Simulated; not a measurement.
# S8EuTi6, PBE: a self-consistent calculation at fixed positions

Program: an electronic-structure code (development build), plane waves with its own PAW datasets. The cell is a known structure type with other elements put in, then strained and with its atoms displaced. It was generated, and needn't be a real material.

## Input

Lengths are in Å, energies in eV and positions fractional. Keys for the starting density, mixing and convergence are left out.

```yaml
crystal:
  lattice:
    - [6.611019, 0.083798, 0.041414]
    - [0.207124, 6.408987, 0.112261]
    - [0.166274, 0.230386, 6.808058]
  atoms:
    - { symbol: S, position: [0.226371, 0.231447, 0.258183] }
    - { symbol: S, position: [0.758455, 0.758104, 0.754306] }
    - { symbol: Eu, position: [0.985393, 0.002265, 0.009838] }
    - { symbol: S, position: [0.390548, 0.129975, 0.746699] }
    - { symbol: S, position: [0.749942, 0.375375, 0.113946] }
    - { symbol: S, position: [0.126829, 0.741875, 0.372215] }
    - { symbol: S, position: [0.613252, 0.852387, 0.241725] }
    - { symbol: S, position: [0.266102, 0.606845, 0.867118] }
    - { symbol: S, position: [0.864655, 0.254914, 0.606724] }
    - { symbol: Ti, position: [0.227325, 0.418174, 0.558385] }
    - { symbol: Ti, position: [0.564397, 0.227549, 0.415911] }
    - { symbol: Ti, position: [0.433934, 0.566901, 0.216703] }
    - { symbol: Ti, position: [0.78085, 0.584589, 0.422411] }
    - { symbol: Ti, position: [0.432137, 0.795866, 0.574388] }
    - { symbol: Ti, position: [0.559878, 0.439424, 0.755358] }
kpoints:
  mp_grid: { grid: [3, 3, 3], shift: [0.5, 0.0, 0.5] }
magnetization:
  spin_polarized: false
scf:
  occupations: { method: fermi_dirac }
  lower_state_search: "off"
hamiltonian:
  pseudopotentials: { kind: paw }
  xc: pbe
basis:
  ecutwfc: 420
```

## Result

- Free energy: -30992.9480 eV per cell, -2066.1965 eV per atom (its zero depends on the PAW datasets)
- Energy extrapolated to zero smearing: -30992.3002 eV per cell
- Valence electrons: 137
- k-points at the start of the run: 14
- Spin: not polarised

Electrons near each atom are the smooth valence density's integral over a sphere (radii in Å: S 1.32, Eu 1.40, Ti 1.40). The spheres may overlap, only waves up to 11 Å⁻¹ are summed, and the values aren't ionic charges.

| Atom | Electrons |
|---|---|
| S 1 | 5.39 |
| S 2 | 5.37 |
| Eu 3 | 14.64 |
| S 4 | 5.51 |
| S 5 | 5.40 |
| S 6 | 5.45 |
| S 7 | 5.57 |
| S 8 | 5.47 |
| S 9 | 5.44 |
| Ti 10 | 11.20 |
| Ti 11 | 11.15 |
| Ti 12 | 11.22 |
| Ti 13 | 11.16 |
| Ti 14 | 11.06 |
| Ti 15 | 11.33 |

Long-wave Fourier components of the smooth valence density, as its integral over the cell times exp(-iG·r), in electrons:

| h k l | d, Å | Re | Im |
|---|---|---|---|
| 0 0 1 | 6.802 | -21.2 | -2.47 |
| 1 0 0 | 6.602 | -21.3 | 1.03 |
| 0 1 0 | 6.399 | -19.4 | -0.08 |
| 1 0 1 | 4.807 | 21.5 | -0.39 |
| 0 1 1 | 4.783 | 20.2 | 1.06 |
| 1 1 0 | 4.698 | 18.7 | 0.40 |
| 1 0 -1 | 4.671 | 15.6 | 4.06 |
| 0 1 -1 | 4.547 | 15.8 | 1.12 |
| 1 -1 0 | 4.498 | 18.2 | 1.38 |
| 1 1 1 | 3.974 | 20.1 | 0.06 |
| 1 -1 -1 | 3.780 | 17.5 | 3.46 |
| 1 1 -1 | 3.765 | 20.1 | 0.96 |
| 1 -1 1 | 3.724 | 15.6 | 2.12 |
| 0 0 2 | 3.401 | 2.46 | -2.13 |

This state isn't known to be the ground state.
